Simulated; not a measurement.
# O8Y4S, r2SCAN: a self-consistent calculation at fixed positions

Program: an electronic-structure code (development build), plane waves with its own PAW datasets. The cell is a crystal's, with a point defect. It was generated, and needn't be a real material.

## Input

Lengths are in Å, energies in eV and positions fractional. Keys for the starting density, mixing and convergence are left out.

```yaml
crystal:
  lattice:
    - [6.650943, 0.06119, 0.060571]
    - [0.06192, 6.433166, 0.001855]
    - [-3.176182, -0.028087, 5.70294]
  atoms:
    - { symbol: O, position: [0.444058, 0.400525, 0.258971] }
    - { symbol: O, position: [0.548742, 0.894356, 0.256835] }
    - { symbol: O, position: [0.558382, 0.615701, 0.765783] }
    - { symbol: O, position: [0.443304, 0.11916, 0.742781] }
    - { symbol: "Y", position: [0.242456, 0.148445, 0.997134] }
    - { symbol: "Y", position: [0.740652, 0.63667, 0.5117] }
    - { symbol: "Y", position: [0.762669, 0.866385, 0.015435] }
    - { symbol: "Y", position: [0.234945, 0.365686, 0.488956] }
    - { symbol: O, position: [0.991842, 0.166368, 0.171907] }
    - { symbol: O, position: [0.001069, 0.671337, 0.321287] }
    - { symbol: O, position: [0.002706, 0.826885, 0.809611] }
    - { symbol: O, position: [0.979758, 0.336809, 0.662989] }
    - { symbol: S, position: [0.728817, 0.361374, 0.005361] }
kpoints:
  mp_grid: { grid: [3, 3, 3], shift: [0.0, 0.0, 0.5] }
magnetization:
  spin_polarized: false
scf:
  occupations: { method: fermi_dirac, width: 0.0175 }
  lower_state_search: "off"
hamiltonian:
  pseudopotentials: { kind: paw }
  xc: r2scan
basis:
  ecutwfc: 500
```

## Result

- Free energy: -20902.8257 eV per cell, -1607.9097 eV per atom (its zero depends on the PAW datasets)
- Energy extrapolated to zero smearing: -20902.8148 eV per cell
- Valence electrons: 98
- k-points at the start of the run: 14
- Spin: not polarised

Electrons near each atom are the smooth valence density's integral over a sphere (radii in Å: O 0.95, Y 1.40, S 1.32). The spheres may overlap, only waves up to 11 Å⁻¹ are summed, and the values aren't ionic charges.

| Atom | Electrons |
|---|---|
| O 1 | 5.56 |
| O 2 | 5.53 |
| O 3 | 5.58 |
| O 4 | 5.52 |
| Y 5 | 8.69 |
| Y 6 | 8.78 |
| Y 7 | 8.77 |
| Y 8 | 8.75 |
| O 9 | 5.64 |
| O 10 | 5.54 |
| O 11 | 5.53 |
| O 12 | 5.56 |
| S 13 | 4.89 |

Long-wave Fourier components of the smooth valence density, as its integral over the cell times exp(-iG·r), in electrons:

| h k l | d, Å | Re | Im |
|---|---|---|---|
| 0 1 0 | 6.432 | -4.01 | -3.62 |
| 1 0 0 | 5.839 | 2.10 | 5.30 |
| 0 0 1 | 5.732 | 3.53 | -0.80 |
| 1 0 -1 | 5.664 | 0.40 | 4.00 |
| 1 1 0 | 4.360 | -22.0 | -2.06 |
| 1 -1 0 | 4.288 | 23.0 | -2.00 |
| 1 1 -1 | 4.285 | 1.96 | -1.28 |
| 0 1 1 | 4.280 | 19.8 | -3.11 |
| 0 1 -1 | 4.279 | 20.2 | -2.44 |
| 1 -1 -1 | 4.218 | -3.80 | -2.38 |
| 1 0 1 | 3.364 | -0.80 | 3.02 |
| 2 0 -1 | 3.323 | -3.38 | 0.47 |
| 1 0 -2 | 3.264 | 3.61 | 4.89 |
| 0 2 0 | 3.216 | -10.6 | 2.73 |

This state isn't known to be the ground state.
